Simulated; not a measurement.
# LiReO3, PBE0: a self-consistent calculation at fixed positions

Program: an electronic-structure code (development build), plane waves with its own PAW datasets. The cell is a known structure type with other elements put in, at an estimated volume. It was generated, and needn't be a real material.

## Input

Lengths are in Å, energies in eV and positions fractional. Keys for the starting density, mixing and convergence are left out.

```yaml
crystal:
  lattice:
    - [3.32211636, 0.0, 0.0]
    - [0.0, 3.32211636, 0.0]
    - [0.0, 0.0, 3.32211636]
  atoms:
    - { symbol: Li, position: [0.0, 0.0, 0.0] }
    - { symbol: Re, position: [0.5, 0.5, 0.5], spin: 2.0 }
    - { symbol: O, position: [0.0, 0.5, 0.5] }
    - { symbol: O, position: [0.5, 0.0, 0.5] }
    - { symbol: O, position: [0.5, 0.5, 0.0] }
kpoints:
  mp_grid: { grid: [5, 5, 5], shift: [0, 0, 0] }
magnetization:
  spin_polarized: true
scf:
  occupations: { method: fermi_dirac, width: 0.0646 }
hamiltonian:
  pseudopotentials: { kind: paw }
  xc: pbe0
basis:
  ecutwfc: 420
```

## Result

- Free energy: -12763.5262 eV per cell, -2552.7052 eV per atom (its zero depends on the PAW datasets)
- Energy extrapolated to zero smearing: -12763.5230 eV per cell
- Valence electrons: 36
- k-points at the start of the run: 10
- Spin: collinear
- Total spin moment of the cell: about 0.1 μB

Electrons near each atom are the smooth valence density's integral over a sphere (radii in Å: Li 1.40, Re 1.40, O 0.95). The spheres may overlap, only waves up to 11 Å⁻¹ are summed, and the values aren't ionic charges. The spin moments are the program's own, from other spheres that don't overlap.

| Atom | Electrons | Spin moment, μB |
|---|---|---|
| Li 1 | 3.03 | 0.00 |
| Re 2 | 19.30 | 0.04 |
| O 3 | 6.47 | 0.01 |
| O 4 | 6.47 | 0.01 |
| O 5 | 6.47 | 0.01 |

Long-wave Fourier components of the smooth valence density, as the integral over the cell of the density times exp(-iG·r), in electrons:

| h k l | d, Å | Re | Im |
|---|---|---|---|
| 0 0 1 | 3.322 | -11.9 | 0.00 |
| 0 1 0 | 3.322 | -11.9 | 0.00 |
| 1 0 0 | 3.322 | -11.9 | 0.00 |
| 0 1 1 | 2.349 | 3.88 | 0.00 |
| 0 1 -1 | 2.349 | 3.88 | 0.00 |
| 1 0 1 | 2.349 | 3.88 | 0.00 |
| 1 0 -1 | 2.349 | 3.88 | 0.00 |
| 1 1 0 | 2.349 | 3.88 | 0.00 |
| 1 -1 0 | 2.349 | 3.88 | 0.00 |
| 1 1 1 | 1.918 | 6.06 | 0.00 |
| 1 1 -1 | 1.918 | 6.06 | 0.00 |
| 1 -1 1 | 1.918 | 6.06 | 0.00 |
| 1 -1 -1 | 1.918 | 6.06 | 0.00 |
| 0 0 2 | 1.661 | 11.4 | 0.00 |

This state isn't known to be the ground state.
